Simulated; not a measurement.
# B4Rh4Se4, PBE: a self-consistent calculation at fixed positions

Program: an electronic-structure code (development build), plane waves with its own PAW datasets. The cell is a known structure type with other elements put in, then strained and with its atoms displaced. It was generated, and needn't be a real material.

## Input

Lengths are in Å, energies in eV and positions fractional. Keys for the starting density, mixing and convergence are left out.

```yaml
crystal:
  lattice:
    - [5.853631, 0.010143, 0.057935]
    - [0.010239, 5.563429, -0.009389]
    - [0.057714, -0.009265, 5.782294]
  atoms:
    - { symbol: B, position: [0.368394, 0.121032, 0.607231] }
    - { symbol: B, position: [0.578497, 0.827695, 0.140568] }
    - { symbol: B, position: [0.126372, 0.077812, 0.103401] }
    - { symbol: B, position: [0.905492, 0.879163, 0.635235] }
    - { symbol: Rh, position: [0.979341, 0.701316, 0.017266] }
    - { symbol: Rh, position: [0.980696, 0.240218, 0.484135] }
    - { symbol: Rh, position: [0.493723, 0.731867, 0.521075] }
    - { symbol: Rh, position: [0.512304, 0.21058, 0.012907] }
    - { symbol: Se, position: [0.644023, 0.406522, 0.38214] }
    - { symbol: Se, position: [0.425778, 0.660869, 0.935714] }
    - { symbol: Se, position: [0.861664, 0.353727, 0.864114] }
    - { symbol: Se, position: [0.116248, 0.680283, 0.357763] }
kpoints:
  mp_grid: { grid: [3, 3, 3], shift: [0.5, 0.5, 0.5] }
magnetization:
  spin_polarized: false
scf:
  occupations: { method: fermi_dirac }
  lower_state_search: "off"
hamiltonian:
  pseudopotentials: { kind: paw }
  xc: pbe
basis:
  ecutwfc: 420
```

## Result

- Free energy: -48102.4655 eV per cell, -4008.5388 eV per atom (its zero depends on the PAW datasets)
- Energy extrapolated to zero smearing: -48102.3473 eV per cell
- Valence electrons: 144
- k-points at the start of the run: 14
- Spin: not polarised

Electrons near each atom are the smooth valence density's integral over a sphere (radii in Å: B 1.15, Rh 1.40, Se 1.40). The spheres may overlap, only waves up to 11 Å⁻¹ are summed, and the values aren't ionic charges.

| Atom | Electrons |
|---|---|
| B 1 | 2.19 |
| B 2 | 2.97 |
| B 3 | 2.23 |
| B 4 | 2.34 |
| Rh 5 | 16.70 |
| Rh 6 | 16.45 |
| Rh 7 | 16.62 |
| Rh 8 | 16.32 |
| Se 9 | 15.53 |
| Se 10 | 15.46 |
| Se 11 | 15.41 |
| Se 12 | 15.44 |

Long-wave Fourier components of the smooth valence density, as its integral over the cell times exp(-iG·r), in electrons:

| h k l | d, Å | Re | Im |
|---|---|---|---|
| 1 0 0 | 5.853 | -1.99 | 9.49 |
| 0 0 1 | 5.781 | 3.05 | -6.69 |
| 0 1 0 | 5.563 | -28.5 | 6.30 |
| 1 0 1 | 4.155 | -9.82 | -2.20 |
| 1 0 -1 | 4.073 | -0.85 | 3.32 |
| 1 1 0 | 4.040 | 23.2 | -12.8 |
| 1 -1 0 | 4.025 | -24.6 | -4.20 |
| 0 1 -1 | 4.016 | -5.69 | -1.27 |
| 0 1 1 | 4.002 | 5.28 | 4.47 |
| 1 1 1 | 3.329 | 7.18 | 21.4 |
| 1 -1 1 | 3.329 | -22.9 | -20.7 |
| 1 1 -1 | 3.294 | -26.4 | 28.0 |
| 1 -1 -1 | 3.279 | 10.3 | -21.2 |
| 2 0 0 | 2.926 | 45.3 | 2.60 |

This state isn't known to be the ground state.
